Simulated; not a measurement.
# Si4Ag4NdGd, r2SCAN: a self-consistent calculation at fixed positions

Program: an electronic-structure code (development build), plane waves with its own PAW datasets. The cell is a crystal's, with a point defect. It was generated, and needn't be a real material.

## Input

Lengths are in Å, energies in eV and positions fractional. Keys for the starting density, mixing and convergence are left out.

```yaml
crystal:
  lattice:
    - [-1.957756, 1.973827, 5.285004]
    - [4.020926, 0.066415, 0.015117]
    - [0.132829, 7.998647, 0.011431]
  atoms:
    - { symbol: Si, position: [0.77885, 0.381978, 0.304208] }
    - { symbol: Si, position: [0.728153, 0.366677, 0.822337] }
    - { symbol: Si, position: [0.251104, 0.62521, 0.195265] }
    - { symbol: Si, position: [0.261206, 0.612136, 0.678977] }
    - { symbol: Ag, position: [0.498485, 0.264787, 0.621692] }
    - { symbol: Ag, position: [0.500277, 0.251041, 0.117508] }
    - { symbol: Ag, position: [0.497078, 0.73349, 0.878975] }
    - { symbol: Ag, position: [0.48957, 0.739911, 0.383953] }
    - { symbol: Nd, position: [0.98986, 0.957166, 0.008361] }
    - { symbol: Gd, position: [0.986461, 0.981183, 0.507065] }
kpoints:
  mp_grid: { grid: [4, 5, 3], shift: [0.0, 0.0, 0.5] }
magnetization:
  spin_polarized: false
scf:
  occupations: { method: fermi_dirac }
  lower_state_search: standard
hamiltonian:
  pseudopotentials: { kind: paw }
  xc: r2scan
basis:
  ecutwfc: 500
```

## Result

- Free energy: -49653.9362 eV per cell, -4965.3936 eV per atom (its zero depends on the PAW datasets)
- Energy extrapolated to zero smearing: -49653.6837 eV per cell
- Valence electrons: 124
- k-points at the start of the run: 31
- Spin: not polarised

Electrons near each atom are the smooth valence density's integral over a sphere (radii in Å: Si 1.40, Ag 1.40, Nd 1.40, Gd 1.40). The spheres may overlap, only waves up to 11 Å⁻¹ are summed, and the values aren't ionic charges.

| Atom | Electrons |
|---|---|
| Si 1 | 3.65 |
| Si 2 | 3.92 |
| Si 3 | 3.82 |
| Si 4 | 3.90 |
| Ag 5 | 18.66 |
| Ag 6 | 18.67 |
| Ag 7 | 18.68 |
| Ag 8 | 18.64 |
| Nd 9 | 11.58 |
| Gd 10 | 15.88 |

Long-wave Fourier components of the smooth valence density, as its integral over the cell times exp(-iG·r), in electrons:

| h k l | d, Å | Re | Im |
|---|---|---|---|
| 0 0 1 | 7.473 | -4.10 | 0.55 |
| 1 0 1 | 5.296 | -4.69 | -0.89 |
| 1 0 0 | 5.290 | -40.5 | 0.37 |
| 0 1 0 | 3.766 | 11.3 | 3.57 |
| 1 -1 0 | 3.748 | 18.3 | -1.85 |
| 1 0 2 | 3.743 | 12.4 | -0.30 |
| 0 0 2 | 3.736 | 19.9 | -2.01 |
| 1 0 -1 | 3.736 | -3.85 | 1.66 |
| 0 1 1 | 3.592 | -3.55 | -1.18 |
| 1 -1 1 | 3.493 | -4.37 | 0.15 |
| 1 -1 -1 | 3.224 | -4.25 | -4.28 |
| 0 1 -1 | 3.174 | -3.86 | 0.74 |
| 0 1 2 | 2.882 | -28.9 | 0.87 |
| 2 0 1 | 2.830 | -2.88 | -1.54 |

This state isn't known to be the ground state.
